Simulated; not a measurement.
# Zr4Re8, a composed functional: a self-consistent calculation at fixed positions

Program: an electronic-structure code (development build), plane waves with its own PAW datasets. The cell is strained, with displaced atoms. It was generated, and needn't be a real material.

## Input

Lengths are in Å, energies in eV and positions fractional. Keys for the starting density, mixing and convergence are left out.

```yaml
crystal:
  lattice:
    - [5.283945, 0.03726, 0.000638]
    - [-2.609704, 4.423877, 0.087759]
    - [0.001041, 0.166117, 8.791897]
  atoms:
    - { symbol: Zr, position: [0.353737, 0.702391, 0.038576] }
    - { symbol: Zr, position: [0.644933, 0.328781, 0.550976] }
    - { symbol: Zr, position: [0.378972, 0.699601, 0.433852] }
    - { symbol: Zr, position: [0.706854, 0.356804, 0.953577] }
    - { symbol: Re, position: [0.819203, 0.650531, 0.235487] }
    - { symbol: Re, position: [0.167744, 0.873751, 0.735317] }
    - { symbol: Re, position: [0.327204, 0.141738, 0.262157] }
    - { symbol: Re, position: [0.166222, 0.320044, 0.754512] }
    - { symbol: Re, position: [0.837824, 0.169379, 0.260567] }
    - { symbol: Re, position: [0.672929, 0.813202, 0.761214] }
    - { symbol: Re, position: [0.962511, 0.945742, 0.971709] }
    - { symbol: Re, position: [0.979171, 0.968994, 0.518379] }
kpoints:
  mp_grid: { grid: [4, 4, 2], shift: [0.0, 0.0, 0.5] }
magnetization:
  spin_polarized: false
scf:
  occupations: { method: fermi_dirac }
  lower_state_search: "off"
hamiltonian:
  pseudopotentials: { kind: paw }
  xc:
    exchange: { pbe: { weight: 1.0, kappa: 1.268, mu: 0.1803 } }
    correlation: lyp
basis:
  ecutwfc: 420
```

## Result

- Free energy: -103065.9848 eV per cell, -8588.8321 eV per atom (its zero depends on the PAW datasets)
- Energy extrapolated to zero smearing: -103065.8207 eV per cell
- Valence electrons: 168
- k-points at the start of the run: 16
- Spin: not polarised

Electrons near each atom are the smooth valence density's integral over a sphere (radii in Å: Zr 1.40, Re 1.40). The spheres may overlap, only waves up to 11 Å⁻¹ are summed, and the values aren't ionic charges.

| Atom | Electrons |
|---|---|
| Zr 1 | 10.14 |
| Zr 2 | 10.16 |
| Zr 3 | 10.16 |
| Zr 4 | 10.25 |
| Re 5 | 13.99 |
| Re 6 | 14.49 |
| Re 7 | 13.88 |
| Re 8 | 14.22 |
| Re 9 | 13.92 |
| Re 10 | 14.36 |
| Re 11 | 14.36 |
| Re 12 | 14.18 |

Long-wave Fourier components of the smooth valence density, as its integral over the cell times exp(-iG·r), in electrons:

| h k l | d, Å | Re | Im |
|---|---|---|---|
| 0 0 1 | 8.787 | -0.05 | 3.64 |
| 1 0 0 | 4.569 | 14.9 | 6.84 |
| 1 -1 0 | 4.512 | 20.6 | -5.26 |
| 0 1 0 | 4.440 | 20.7 | 6.81 |
| 0 0 2 | 4.393 | -18.2 | 4.59 |
| 1 0 1 | 4.087 | 12.5 | 8.65 |
| 1 -1 -1 | 4.047 | 6.16 | -7.97 |
| 0 1 1 | 4.026 | -12.3 | 7.69 |
| 1 0 -1 | 4.022 | -7.13 | -1.37 |
| 1 -1 1 | 3.982 | -9.06 | 10.0 |
| 0 1 -1 | 3.902 | 4.97 | 1.00 |
| 1 0 2 | 3.199 | -3.65 | 3.65 |
| 0 1 2 | 3.185 | -1.96 | 7.83 |
| 1 -1 -2 | 3.179 | 1.34 | -0.56 |

This state isn't known to be the ground state.
